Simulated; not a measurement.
# LiPtGe2, a composed functional: a self-consistent calculation at fixed positions

Program: an electronic-structure code (development build), plane waves with its own PAW datasets. The cell is a known structure type with other elements put in, then strained and with its atoms displaced. It was generated, and needn't be a real material.

## Input

Lengths are in Å, energies in eV and positions fractional. Keys for the starting density, mixing and convergence are left out.

```yaml
crystal:
  lattice:
    - [-0.010686, 2.919649, 2.933334]
    - [2.950358, -0.019891, 2.942538]
    - [2.943874, 2.92237, -0.013407]
  atoms:
    - { symbol: Li, position: [0.991551, 0.93513, 0.010003] }
    - { symbol: Pt, position: [0.512899, 0.489696, 0.518714] }
    - { symbol: Ge, position: [0.259242, 0.259002, 0.213975] }
    - { symbol: Ge, position: [0.750075, 0.72844, 0.760756] }
kpoints:
  mp_grid: { grid: [3, 3, 3], shift: [0, 0, 0] }
magnetization:
  spin_polarized: false
scf:
  occupations: { method: cold, width: 0.2249 }
hamiltonian:
  pseudopotentials: { kind: paw }
  xc:
    exchange: pbe
    correlation: pbe
    exx: { coeff: 0.391, omega: 0.236 }
basis:
  ecutwfc: 420
```

## Result

The hybrid ran on the mesh above. Its free energy and density were then corrected to a 5×5×5 mesh, by adding the change that a PBE run showed between the two meshes.

- Free energy: -21324.4279 eV per cell, -5331.1070 eV per atom (its zero depends on the PAW datasets)
- Valence electrons: 49
- k-points at the start of the run: 14
- Spin: not polarised

Electrons near each atom are the smooth valence density's integral over a sphere (radii in Å: Li 1.40, Pt 1.40, Ge 1.40). The spheres may overlap, only waves up to 11 Å⁻¹ are summed, and the values aren't ionic charges.

| Atom | Electrons |
|---|---|
| Li 1 | 3.49 |
| Pt 2 | 17.64 |
| Ge 3 | 13.39 |
| Ge 4 | 13.36 |

Long-wave Fourier components of the smooth valence density, as its integral over the cell times exp(-iG·r), in electrons:

| h k l | d, Å | Re | Im |
|---|---|---|---|
| 0 1 0 | 3.412 | -12.3 | -0.04 |
| 0 0 1 | 3.402 | -7.03 | 1.54 |
| 1 0 0 | 3.397 | -10.7 | 1.11 |
| 1 1 1 | 3.381 | -10.6 | 2.39 |
| 0 1 1 | 2.952 | -6.57 | -2.19 |
| 1 1 0 | 2.945 | -6.66 | 0.49 |
| 1 0 1 | 2.931 | -6.66 | -3.06 |
| 1 0 -1 | 2.086 | 23.0 | -1.17 |
| 1 -1 0 | 2.086 | 23.1 | -2.55 |
| 0 1 -1 | 2.085 | 22.6 | 1.36 |
| 1 2 1 | 2.083 | 22.7 | 2.53 |
| 1 1 2 | 2.074 | 22.5 | 1.27 |
| 2 1 1 | 2.069 | 22.8 | 0.11 |
| 0 2 1 | 1.782 | -3.40 | 0.99 |

This state isn't known to be the ground state.
